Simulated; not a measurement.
# W, HSE06: a self-consistent calculation at fixed positions

Program: an electronic-structure code (development build), plane waves with its own PAW datasets. The cell matches entry 9006493 of the Crystallography Open Database, at 0.995 times its volume per atom.

## Input

Lengths are in Å, energies in eV and positions fractional. Keys for the starting density, mixing and convergence are left out.

```yaml
crystal:
  lattice:
    - [-1.58902952, 1.58902952, 1.58902952]
    - [1.58902952, -1.58902952, 1.58902952]
    - [1.58902952, 1.58902952, -1.58902952]
  atoms:
    - { symbol: W, position: [0.0, 0.0, 0.0], spin: 1.0 }
kpoints:
  mp_grid: { grid: [5, 5, 5], shift: [0, 0, 0] }
magnetization:
  spin_polarized: true
scf:
  occupations: { method: fermi_dirac }
hamiltonian:
  pseudopotentials: { kind: paw }
  xc: hse06
basis:
  ecutwfc: 420
```

## Result

The hybrid ran on the mesh above. Its free energy and density were then corrected to a 8×8×8 mesh, by adding the change that a PBE run showed between the two meshes.

- Free energy: -10385.7603 eV per cell, -10385.7603 eV per atom (its zero depends on the PAW datasets)
- Valence electrons: 14
- k-points at the start of the run: 10
- Spin: collinear, with every site's spin moment under 0.01 μB

Electrons near each atom are the smooth valence density's integral over a sphere (radii in Å: W 1.40). The spheres may overlap, only waves up to 11 Å⁻¹ are summed, and the values aren't ionic charges.

| Atom | Electrons |
|---|---|
| W 1 | 12.62 |

Long-wave Fourier components of the smooth valence density, as its integral over the cell times exp(-iG·r), in electrons:

| h k l | d, Å | Re | Im |
|---|---|---|---|
| 0 0 1 | 2.247 | 4.77 | 0.00 |
| 0 1 0 | 2.247 | 4.77 | 0.00 |
| 0 1 -1 | 2.247 | 4.77 | 0.00 |
| 1 0 0 | 2.247 | 4.77 | 0.00 |
| 1 0 -1 | 2.247 | 4.77 | 0.00 |
| 1 -1 0 | 2.247 | 4.77 | 0.00 |
| 1 1 -1 | 1.589 | 2.14 | 0.00 |
| 1 -1 1 | 1.589 | 2.14 | 0.00 |
| 1 -1 -1 | 1.589 | 2.14 | 0.00 |
| 0 1 1 | 1.297 | 1.03 | 0.00 |
| 0 1 -2 | 1.297 | 1.03 | 0.00 |
| 1 0 1 | 1.297 | 1.03 | 0.00 |
| 1 0 -2 | 1.297 | 1.03 | 0.00 |
| 1 -2 0 | 1.297 | 1.03 | 0.00 |

This state isn't known to be the ground state.
